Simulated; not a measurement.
# Rh3In3Ho3, PBE: a self-consistent calculation at fixed positions

Program: an electronic-structure code (development build), plane waves with its own PAW datasets. The cell is a crystal's, with a point defect. It was generated, and needn't be a real material.

## Input

Lengths are in Å, energies in eV and positions fractional. Keys for the starting density, mixing and convergence are left out.

```yaml
crystal:
  lattice:
    - [7.880567, -0.03452, -0.025082]
    - [-3.970179, 6.376641, 0.161835]
    - [-0.012947, 0.08899, 3.835441]
  atoms:
    - { symbol: Rh, position: [0.329251, 0.665051, 0.003993] }
    - { symbol: Rh, position: [0.66578, 0.332023, 0.994226] }
    - { symbol: In, position: [0.415086, 0.005751, 0.489544] }
    - { symbol: Ho, position: [0.592433, 0.594484, 0.500345] }
    - { symbol: Ho, position: [0.998511, 0.401794, 0.504248] }
    - { symbol: Ho, position: [0.740452, 0.00267, 0.996376] }
    - { symbol: In, position: [0.258514, 0.258492, 0.985538] }
    - { symbol: In, position: [0.994599, 0.740123, 0.002324] }
    - { symbol: Rh, position: [0.999059, 0.009496, 0.489481] }
kpoints:
  mp_grid: { grid: [3, 3, 5], shift: [0.0, 0.0, 0.0] }
magnetization:
  spin_polarized: false
scf:
  occupations: { method: fermi_dirac }
  lower_state_search: "off"
hamiltonian:
  pseudopotentials: { kind: paw }
  xc: pbe
basis:
  ecutwfc: 420
```

## Result

- Free energy: -69957.6110 eV per cell, -7773.0679 eV per atom (its zero depends on the PAW datasets)
- Energy extrapolated to zero smearing: -69956.5841 eV per cell
- Valence electrons: 153
- k-points at the start of the run: 23
- Spin: not polarised

Electrons near each atom are the smooth valence density's integral over a sphere (radii in Å: Rh 1.40, In 1.40, Ho 1.40). The spheres may overlap, only waves up to 11 Å⁻¹ are summed, and the values aren't ionic charges.

| Atom | Electrons |
|---|---|
| Rh 1 | 16.19 |
| Rh 2 | 16.22 |
| In 3 | 11.41 |
| Ho 4 | 19.00 |
| Ho 5 | 19.02 |
| Ho 6 | 19.18 |
| In 7 | 11.60 |
| In 8 | 11.56 |
| Rh 9 | 16.38 |

Long-wave Fourier components of the smooth valence density, as the integral over the cell of the density times exp(-iG·r), in electrons:

| h k l | d, Å | Re | Im |
|---|---|---|---|
| 1 -1 0 | 6.724 | 3.13 | 13.2 |
| 1 0 0 | 6.671 | 3.20 | 12.4 |
| 0 1 0 | 6.354 | -2.13 | -2.14 |
| 2 -1 0 | 3.940 | 0.36 | 6.57 |
| 0 0 1 | 3.832 | 6.19 | 0.21 |
| 1 -2 0 | 3.745 | 12.0 | -1.78 |
| 1 1 0 | 3.717 | 12.9 | -2.30 |
| 1 -1 -1 | 3.373 | -12.1 | 1.28 |
| 2 -2 0 | 3.362 | 9.00 | -6.05 |
| 0 1 1 | 3.351 | 7.55 | -0.47 |
| 1 0 1 | 3.351 | -12.0 | 2.20 |
| 2 0 0 | 3.335 | 9.50 | -6.27 |
| 1 0 -1 | 3.296 | -10.9 | 2.59 |
| 1 -1 1 | 3.287 | -12.5 | 1.41 |

This state isn't known to be the ground state. Spin polarisation was switched off, and a magnetic state may lie much lower.
